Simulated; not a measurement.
# FeF6Rb2K, PBE +U: a self-consistent calculation at fixed positions

Program: an electronic-structure code (development build), plane waves with its own PAW datasets. The cell is strained, with displaced atoms. It was generated, and needn't be a real material.

## Input

Lengths are in Å, energies in eV and positions fractional. Keys for the starting density, mixing and convergence are left out.

```yaml
crystal:
  lattice:
    - [0.00112, 4.541139, 4.565565]
    - [4.632814, -0.032175, 4.59886]
    - [4.544762, 4.486383, 0.055877]
  atoms:
    - { symbol: Fe, position: [0.010629, 0.007573, 0.013699] }
    - { symbol: F, position: [0.786588, 0.221267, 0.210052] }
    - { symbol: F, position: [0.182066, 0.817776, 0.194877] }
    - { symbol: F, position: [0.226123, 0.774069, 0.820029] }
    - { symbol: F, position: [0.778056, 0.232862, 0.815432] }
    - { symbol: F, position: [0.227003, 0.208405, 0.790025] }
    - { symbol: F, position: [0.747111, 0.772703, 0.266438] }
    - { symbol: Rb, position: [0.218302, 0.277249, 0.260803] }
    - { symbol: Rb, position: [0.745298, 0.781388, 0.730906] }
    - { symbol: K, position: [0.490814, 0.519276, 0.491575] }
kpoints:
  mp_grid: { grid: [4, 4, 4], shift: [0.5, 0.0, 0.0] }
magnetization:
  spin_polarized: true
scf:
  occupations: { method: fermi_dirac }
hamiltonian:
  pseudopotentials: { kind: paw }
  xc: pbe
  hubbard:
    projectors: all-electron-ortho-atomic
    sites: [{ species: Fe, l: d, u_eff: 6.64 }]
    double_counting: amf
basis:
  ecutwfc: 420
```

## Result

- Free energy: -17415.2287 eV per cell, -1741.5229 eV per atom (its zero depends on the PAW datasets)
- Energy extrapolated to zero smearing: -17415.2287 eV per cell
- Valence electrons: 85
- k-points at the start of the run: 32
- Spin: collinear
- Total spin moment of the cell: about 1.0 μB

Electrons near each atom are the smooth valence density's integral over a sphere (radii in Å: Fe 1.40, F 0.96, Rb 1.40, K 1.40). The spheres may overlap, only waves up to 11 Å⁻¹ are summed, and the values aren't ionic charges. The spin moments are the program's own, from other spheres that don't overlap.

| Atom | Electrons | Spin moment, μB |
|---|---|---|
| Fe 1 | 17.06 | 0.69 |
| F 2 | 6.72 | 0.01 |
| F 3 | 6.88 | 0.06 |
| F 4 | 6.69 | 0.01 |
| F 5 | 6.69 | 0.02 |
| F 6 | 6.72 | 0.01 |
| F 7 | 6.68 | 0.00 |
| Rb 8 | 7.43 | 0.00 |
| Rb 9 | 7.43 | 0.00 |
| K 10 | 7.89 | 0.00 |

Eigenvalues of the Hubbard occupation matrices (spin up; spin down):

- Fe 1 3d: 0.14 0.25 0.99 1.00 1.00; 0.08 0.16 0.30 1.00 1.00

Long-wave Fourier components of the smooth valence density, as its integral over the cell times exp(-iG·r), in electrons:

| h k l | d, Å | Re | Im |
|---|---|---|---|
| 0 1 0 | 5.321 | 15.1 | -0.22 |
| 1 1 1 | 5.271 | 18.3 | -3.44 |
| 1 0 0 | 5.270 | 14.9 | -0.61 |
| 0 0 1 | 5.186 | 15.6 | -2.27 |
| 0 1 1 | 4.587 | 21.7 | -3.34 |
| 1 1 0 | 4.554 | 20.9 | -3.59 |
| 1 0 1 | 4.529 | 23.1 | -6.83 |
| 1 2 1 | 3.264 | 15.9 | -7.37 |
| 1 -1 0 | 3.254 | 17.0 | 1.58 |
| 2 1 1 | 3.220 | 17.0 | -4.96 |
| 0 1 -1 | 3.203 | 16.9 | -2.59 |
| 1 0 -1 | 3.200 | 16.1 | -0.64 |
| 1 1 2 | 3.192 | 19.7 | -2.86 |
| 0 2 1 | 2.789 | 4.63 | -1.54 |

This state isn't known to be the ground state.
